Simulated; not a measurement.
# GdBa, a composed functional: a self-consistent calculation at fixed positions

Program: an electronic-structure code (development build), plane waves with its own PAW datasets. The cell is a known structure type with other elements put in, at an estimated volume. It was generated, and needn't be a real material.

## Input

Lengths are in Å, energies in eV and positions fractional. Keys for the starting density, mixing and convergence are left out.

```yaml
crystal:
  lattice:
    - [4.08746203, 0.0, 0.0]
    - [0.0, 4.08746203, 0.0]
    - [0.0, 0.0, 4.08746203]
  atoms:
    - { symbol: Gd, position: [0.0, 0.0, 0.0] }
    - { symbol: Ba, position: [0.5, 0.5, 0.5] }
kpoints:
  mp_grid: { grid: [5, 5, 5], shift: [0.5, 0.5, 0.5] }
magnetization:
  spin_polarized: false
scf:
  occupations: { method: fermi_dirac, width: 0.011 }
  lower_state_search: "off"
hamiltonian:
  pseudopotentials: { kind: paw }
  xc: { exchange: { rpw86: 0.24, pbe: 0.76 }, correlation: pbe }
basis:
  ecutwfc: 420
```

## Result

- Free energy: -15302.1144 eV per cell, -7651.0572 eV per atom (its zero depends on the PAW datasets)
- Energy extrapolated to zero smearing: -15302.1052 eV per cell
- Valence electrons: 28
- k-points at the start of the run: 10
- Spin: not polarised

Electrons near each atom are the smooth valence density's integral over a sphere (radii in Å: Gd 1.40, Ba 1.40). The spheres may overlap, only waves up to 11 Å⁻¹ are summed, and the values aren't ionic charges.

| Atom | Electrons |
|---|---|
| Gd 1 | 15.91 |
| Ba 2 | 7.50 |

Long-wave Fourier components of the smooth valence density, as its integral over the cell times exp(-iG·r), in electrons:

| h k l | d, Å | Re | Im |
|---|---|---|---|
| 0 0 1 | 4.088 | 7.70 | 0.00 |
| 0 1 0 | 4.088 | 7.70 | 0.00 |
| 1 0 0 | 4.088 | 7.70 | 0.00 |
| 0 1 1 | 2.890 | 13.3 | 0.00 |
| 0 1 -1 | 2.890 | 13.3 | 0.00 |
| 1 0 1 | 2.890 | 13.3 | 0.00 |
| 1 0 -1 | 2.890 | 13.3 | 0.00 |
| 1 1 0 | 2.890 | 13.3 | 0.00 |
| 1 -1 0 | 2.890 | 13.3 | 0.00 |
| 1 1 1 | 2.360 | 6.40 | 0.00 |
| 1 1 -1 | 2.360 | 6.40 | 0.00 |
| 1 -1 1 | 2.360 | 6.40 | 0.00 |
| 1 -1 -1 | 2.360 | 6.40 | 0.00 |
| 0 0 2 | 2.044 | 8.14 | 0.00 |

A later search on this cell and these settings reached a state 85 meV per atom lower, so the state above isn't the ground state.
